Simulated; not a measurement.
# Li2AgSn, a composed functional: a self-consistent calculation at fixed positions

Program: an electronic-structure code (development build), plane waves with its own PAW datasets. The cell is a known structure type with other elements put in, at an estimated volume. It was generated, and needn't be a real material.

## Input

Lengths are in Å, energies in eV and positions fractional. Keys for the starting density, mixing and convergence are left out.

```yaml
crystal:
  lattice:
    - [0.0, 3.305468, 3.305468]
    - [3.305468, 0.0, 3.305468]
    - [3.305468, 3.305468, 0.0]
  atoms:
    - { symbol: Li, position: [0.25, 0.25, 0.25] }
    - { symbol: Ag, position: [0.75, 0.75, 0.75] }
    - { symbol: Sn, position: [0.0, 0.0, 0.0] }
    - { symbol: Li, position: [0.5, 0.5, 0.5] }
kpoints:
  mp_grid: { grid: [5, 5, 5], shift: [0.0, 0.0, 0.0] }
magnetization:
  spin_polarized: false
scf:
  occupations: { method: fermi_dirac }
  lower_state_search: "off"
hamiltonian:
  pseudopotentials: { kind: paw }
  xc: { exchange: r2scan, correlation: pbesol }
basis:
  ecutwfc: 500
```

## Result

- Free energy: -14072.7632 eV per cell, -3518.1908 eV per atom (its zero depends on the PAW datasets)
- Energy extrapolated to zero smearing: -14072.7446 eV per cell
- Valence electrons: 39
- k-points at the start of the run: 10
- Spin: not polarised

Electrons near each atom are the smooth valence density's integral over a sphere (radii in Å: Li 1.40, Ag 1.40, Sn 1.40). The spheres may overlap, only waves up to 11 Å⁻¹ are summed, and the values aren't ionic charges.

| Atom | Electrons |
|---|---|
| Li 1 | 2.66 |
| Ag 2 | 18.11 |
| Sn 3 | 12.30 |
| Li 4 | 2.58 |

Long-wave Fourier components of the smooth valence density, as its integral over the cell times exp(-iG·r), in electrons:

| h k l | d, Å | Re | Im |
|---|---|---|---|
| 0 0 1 | 3.817 | 7.72 | 12.6 |
| 0 1 0 | 3.817 | 7.72 | 12.6 |
| 1 0 0 | 3.817 | 7.72 | 12.6 |
| 1 1 1 | 3.817 | 7.72 | -12.6 |
| 0 1 1 | 3.305 | -4.66 | 0.00 |
| 1 0 1 | 3.305 | -4.66 | 0.00 |
| 1 1 0 | 3.305 | -4.66 | 0.00 |
| 1 2 1 | 2.337 | 19.6 | 0.00 |
| 2 1 1 | 2.337 | 19.6 | 0.00 |
| 0 1 -1 | 2.337 | 19.6 | 0.00 |
| 1 0 -1 | 2.337 | 19.6 | 0.00 |
| 1 1 2 | 2.337 | 19.6 | 0.00 |
| 1 -1 0 | 2.337 | 19.6 | 0.00 |
| 1 2 2 | 1.993 | 3.67 | 6.81 |

This state isn't known to be the ground state.
